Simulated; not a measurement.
# Ag2Ru2Rb2Se6, a composed functional: a self-consistent calculation at fixed positions

Program: an electronic-structure code (development build), plane waves with its own PAW datasets. The cell is a known structure type with other elements put in, at an estimated volume. It was generated, and needn't be a real material.

## Input

Lengths are in Å, energies in eV and positions fractional. Keys for the starting density, mixing and convergence are left out.

```yaml
crystal:
  lattice:
    - [4.099964, 0.0, 0.0]
    - [2.049982, -7.268525, 0.0]
    - [0.0, 0.0, -10.51091]
  atoms:
    - { symbol: Ag, position: [0.45505, 0.0899, 0.25] }
    - { symbol: Ag, position: [0.54495, 0.9101, 0.75] }
    - { symbol: Ru, position: [0.0, 0.0, 0.5] }
    - { symbol: Ru, position: [0.0, 0.0, 0.0] }
    - { symbol: Rb, position: [0.74088, 0.51824, 0.25] }
    - { symbol: Rb, position: [0.25912, 0.48176, 0.75] }
    - { symbol: Se, position: [0.0605, 0.879, 0.25] }
    - { symbol: Se, position: [0.9395, 0.121, 0.75] }
    - { symbol: Se, position: [0.3762, 0.2476, 0.4609] }
    - { symbol: Se, position: [0.6238, 0.7524, 0.9609] }
    - { symbol: Se, position: [0.6238, 0.7524, 0.5391] }
    - { symbol: Se, position: [0.3762, 0.2476, 0.0391] }
kpoints:
  mp_grid: { grid: [5, 3, 2], shift: [0.5, 0.5, 0.5] }
magnetization:
  spin_polarized: false
scf:
  occupations: { method: methfessel_paxton, width: 0.0234 }
  lower_state_search: "off"
hamiltonian:
  pseudopotentials: { kind: paw }
  xc:
    exchange: { pbe: { weight: 1.0, kappa: 1.132, mu: 0.1289 } }
    correlation: pbesol
basis:
  ecutwfc: 420
```

## Result

- Free energy: -65717.6425 eV per cell, -5476.4702 eV per atom (its zero depends on the PAW datasets)
- Energy extrapolated to zero smearing: -65717.6419 eV per cell
- Valence electrons: 184
- k-points at the start of the run: 8
- Spin: not polarised

Electrons near each atom are the smooth valence density's integral over a sphere (radii in Å: Ag 1.40, Ru 1.40, Rb 1.40, Se 1.40). The spheres may overlap, only waves up to 11 Å⁻¹ are summed, and the values aren't ionic charges.

| Atom | Electrons |
|---|---|
| Ag 1 | 18.21 |
| Ag 2 | 18.21 |
| Ru 3 | 14.66 |
| Ru 4 | 14.66 |
| Rb 5 | 7.48 |
| Rb 6 | 7.48 |
| Se 7 | 14.98 |
| Se 8 | 14.98 |
| Se 9 | 14.93 |
| Se 10 | 14.93 |
| Se 11 | 14.93 |
| Se 12 | 14.93 |

Long-wave Fourier components of the smooth valence density, as its integral over the cell times exp(-iG·r), in electrons:

| h k l | d, Å | Re | Im |
|---|---|---|---|
| 0 1 0 | 7.269 | 66.0 | 0.00 |
| 0 1 1 | 5.978 | -10.7 | 0.00 |
| 0 1 -1 | 5.978 | 10.7 | 0.00 |
| 0 0 2 | 5.255 | 1.93 | 0.00 |
| 0 1 2 | 4.259 | -7.91 | 0.00 |
| 0 1 -2 | 4.259 | -7.91 | 0.00 |
| 1 0 0 | 3.946 | -18.1 | 0.00 |
| 1 1 0 | 3.946 | -18.1 | 0.00 |
| 1 0 1 | 3.694 | -15.0 | 0.00 |
| 1 0 -1 | 3.694 | 15.0 | 0.00 |
| 1 1 1 | 3.694 | 15.0 | 0.00 |
| 1 1 -1 | 3.694 | -15.0 | 0.00 |
| 0 2 0 | 3.634 | -3.09 | 0.00 |
| 0 2 1 | 3.435 | -3.96 | 0.00 |

This state isn't known to be the ground state.
